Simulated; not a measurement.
# Se4In2Zn, r2SCAN: a self-consistent calculation at fixed positions

Program: an electronic-structure code (development build), plane waves with its own PAW datasets. The cell is a slab in vacuum. It was generated, and needn't be a real material.

## Input

Lengths are in Å, energies in eV and positions fractional. Keys for the starting density, mixing and convergence are left out.

```yaml
crystal:
  lattice:
    - [5.744799, 0.0, 0.0]
    - [-0.077568, -5.950459, 0.0]
    - [0.0, 0.0, 21.6904663]
  atoms:
    - { symbol: Se, position: [0.456886, 0.038648, 0.39187724] }
    - { symbol: Se, position: [0.427044, 0.556561, 0.54283499] }
    - { symbol: Se, position: [0.936245, 0.588249, 0.40317157] }
    - { symbol: Se, position: [8.0e-05, 0.077969, 0.54078995] }
    - { symbol: In, position: [0.71466, 0.825029, 0.60812276] }
    - { symbol: Zn, position: [0.193071, 0.836472, 0.46722713] }
    - { symbol: In, position: [0.714564, 0.315573, 0.47691286] }
kpoints:
  mp_grid: { grid: [3, 3, 1], shift: [0.5, 0.5, 0.0] }
magnetization:
  spin_polarized: false
scf:
  occupations: { method: fermi_dirac }
  lower_state_search: "off"
hamiltonian:
  pseudopotentials: { kind: paw }
  xc: r2scan
efield:
  axis: 3
  dipole_correction: true
  amplitude: 0.166
basis:
  ecutwfc: 500
```

## Result

- Free energy: -36463.0989 eV per cell, -5209.0141 eV per atom (its zero depends on the PAW datasets)
- Energy extrapolated to zero smearing: -36462.9941 eV per cell
- Valence electrons: 102
- k-points at the start of the run: 5
- Spin: not polarised

Electrons near each atom are the smooth valence density's integral over a sphere (radii in Å: Se 1.40, In 1.40, Zn 1.40). The spheres may overlap, only waves up to 11 Å⁻¹ are summed, and the values aren't ionic charges.

| Atom | Electrons |
|---|---|
| Se 1 | 14.76 |
| Se 2 | 14.98 |
| Se 3 | 14.86 |
| Se 4 | 15.07 |
| In 5 | 11.31 |
| Zn 6 | 11.18 |
| In 7 | 11.39 |

Long-wave Fourier components of the smooth valence density, as the integral over the cell of the density times exp(-iG·r), in electrons:

| h k l | d, Å | Re | Im |
|---|---|---|---|
| 0 0 1 | 21.691 | -90.3 | -7.15 |
| 0 0 2 | 10.845 | 60.3 | 10.3 |
| 0 0 3 | 7.230 | -24.8 | -7.53 |
| 0 1 0 | 5.950 | 6.98 | 11.2 |
| 1 0 0 | 5.744 | -0.20 | 6.51 |
| 0 1 1 | 5.738 | -8.03 | -7.93 |
| 0 1 -1 | 5.738 | -1.90 | -8.82 |
| 1 0 1 | 5.553 | -5.54 | -4.83 |
| 1 0 -1 | 5.553 | 3.60 | -3.69 |
| 0 0 4 | 5.423 | -3.13 | -0.36 |
| 0 1 2 | 5.217 | 4.04 | 0.39 |
| 0 1 -2 | 5.217 | -3.73 | 2.16 |
| 1 0 2 | 5.076 | 9.82 | 0.28 |
| 1 0 -2 | 5.076 | -2.55 | -2.76 |

This state isn't known to be the ground state.
